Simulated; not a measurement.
# HgW2, a composed functional: a self-consistent calculation at fixed positions

Program: an electronic-structure code (development build), plane waves with its own PAW datasets. The cell is a known structure type with other elements put in, at an estimated volume. It was generated, and needn't be a real material.

## Input

Lengths are in Å, energies in eV and positions fractional. Keys for the starting density, mixing and convergence are left out.

```yaml
crystal:
  lattice:
    - [0.0, 2.97106653, 2.97106653]
    - [2.97106653, 0.0, 2.97106653]
    - [2.97106653, 2.97106653, 0.0]
  atoms:
    - { symbol: Hg, position: [0.0, 0.0, 0.0] }
    - { symbol: W, position: [0.25, 0.25, 0.25] }
    - { symbol: W, position: [0.75, 0.75, 0.75] }
kpoints:
  mp_grid: { grid: [5, 5, 5], shift: [0.0, 0.0, 0.0] }
magnetization:
  spin_polarized: false
scf:
  occupations: { method: fermi_dirac }
  lower_state_search: "off"
hamiltonian:
  pseudopotentials: { kind: paw }
  xc:
    exchange: { pbe: { weight: 1.0, kappa: 1.253, mu: 0.255 } }
    correlation: lyp
basis:
  ecutwfc: 420
```

## Result

- Free energy: -34731.7079 eV per cell, -11577.2360 eV per atom (its zero depends on the PAW datasets)
- Energy extrapolated to zero smearing: -34731.6704 eV per cell
- Valence electrons: 48
- k-points at the start of the run: 10
- Spin: not polarised

Electrons near each atom are the smooth valence density's integral over a sphere (radii in Å: Hg 1.40, W 1.40). The spheres may overlap, only waves up to 11 Å⁻¹ are summed, and the values aren't ionic charges.

| Atom | Electrons |
|---|---|
| Hg 1 | 19.63 |
| W 2 | 12.63 |
| W 3 | 12.63 |

Long-wave Fourier components of the smooth valence density, as its integral over the cell times exp(-iG·r), in electrons:

| h k l | d, Å | Re | Im |
|---|---|---|---|
| 0 0 1 | 3.431 | 13.8 | 0.00 |
| 0 1 0 | 3.431 | 13.8 | 0.00 |
| 1 0 0 | 3.431 | 13.8 | 0.00 |
| 1 1 1 | 3.431 | 13.8 | 0.00 |
| 0 1 1 | 2.971 | -2.17 | 0.00 |
| 1 0 1 | 2.971 | -2.17 | 0.00 |
| 1 1 0 | 2.971 | -2.17 | 0.00 |
| 0 1 -1 | 2.101 | 16.9 | 0.00 |
| 1 0 -1 | 2.101 | 16.9 | 0.00 |
| 1 1 2 | 2.101 | 16.9 | 0.00 |
| 1 2 1 | 2.101 | 16.9 | 0.00 |
| 1 -1 0 | 2.101 | 16.9 | 0.00 |
| 2 1 1 | 2.101 | 16.9 | 0.00 |
| 0 1 2 | 1.792 | 6.22 | 0.00 |

This state isn't known to be the ground state.
